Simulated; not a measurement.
# YAs, a composed functional: a self-consistent calculation at fixed positions

Program: an electronic-structure code (development build), plane waves with its own PAW datasets. The cell is a known structure type with other elements put in, at an estimated volume. It was generated, and needn't be a real material.

## Input

Lengths are in Å, energies in eV and positions fractional. Keys for the starting density, mixing and convergence are left out.

```yaml
crystal:
  lattice:
    - [0.0, 2.96304, 2.96304]
    - [2.96304, 0.0, 2.96304]
    - [2.96304, 2.96304, 0.0]
  atoms:
    - { symbol: "Y", position: [0.0, 0.0, 0.0] }
    - { symbol: As, position: [0.5, 0.5, 0.5] }
kpoints:
  mp_grid: { grid: [3, 3, 3], shift: [0, 0, 0] }
magnetization:
  spin_polarized: false
scf:
  occupations: { method: fermi_dirac }
hamiltonian:
  pseudopotentials: { kind: paw }
  xc: { preset: r2scan0, exx: 0.158 }
basis:
  ecutwfc: 500
```

## Result

The hybrid ran on the mesh above. Its free energy and density were then corrected to a 5×5×5 mesh, by adding the change that an r2SCAN run showed between the two meshes.

- Free energy: -8727.1828 eV per cell, -4363.5914 eV per atom (its zero depends on the PAW datasets)
- Valence electrons: 26
- k-points at the start of the run: 4
- Spin: not polarised

Electrons near each atom are the smooth valence density's integral over a sphere (radii in Å: Y 1.40, As 1.40). The spheres may overlap, only waves up to 11 Å⁻¹ are summed, and the values aren't ionic charges.

| Atom | Electrons |
|---|---|
| Y 1 | 8.68 |
| As 2 | 14.32 |

Long-wave Fourier components of the smooth valence density, as its integral over the cell times exp(-iG·r), in electrons:

| h k l | d, Å | Re | Im |
|---|---|---|---|
| 0 0 1 | 3.421 | -5.12 | 0.00 |
| 0 1 0 | 3.421 | -5.12 | 0.00 |
| 1 0 0 | 3.421 | -5.12 | 0.00 |
| 1 1 1 | 3.421 | -5.12 | 0.00 |
| 0 1 1 | 2.963 | 15.2 | 0.00 |
| 1 0 1 | 2.963 | 15.2 | 0.00 |
| 1 1 0 | 2.963 | 15.2 | 0.00 |
| 0 1 -1 | 2.095 | 10.5 | 0.00 |
| 1 0 -1 | 2.095 | 10.5 | 0.00 |
| 1 1 2 | 2.095 | 10.5 | 0.00 |
| 1 2 1 | 2.095 | 10.5 | 0.00 |
| 1 -1 0 | 2.095 | 10.5 | 0.00 |
| 2 1 1 | 2.095 | 10.5 | 0.00 |
| 1 1 -1 | 1.787 | -4.00 | 0.00 |

This state isn't known to be the ground state.
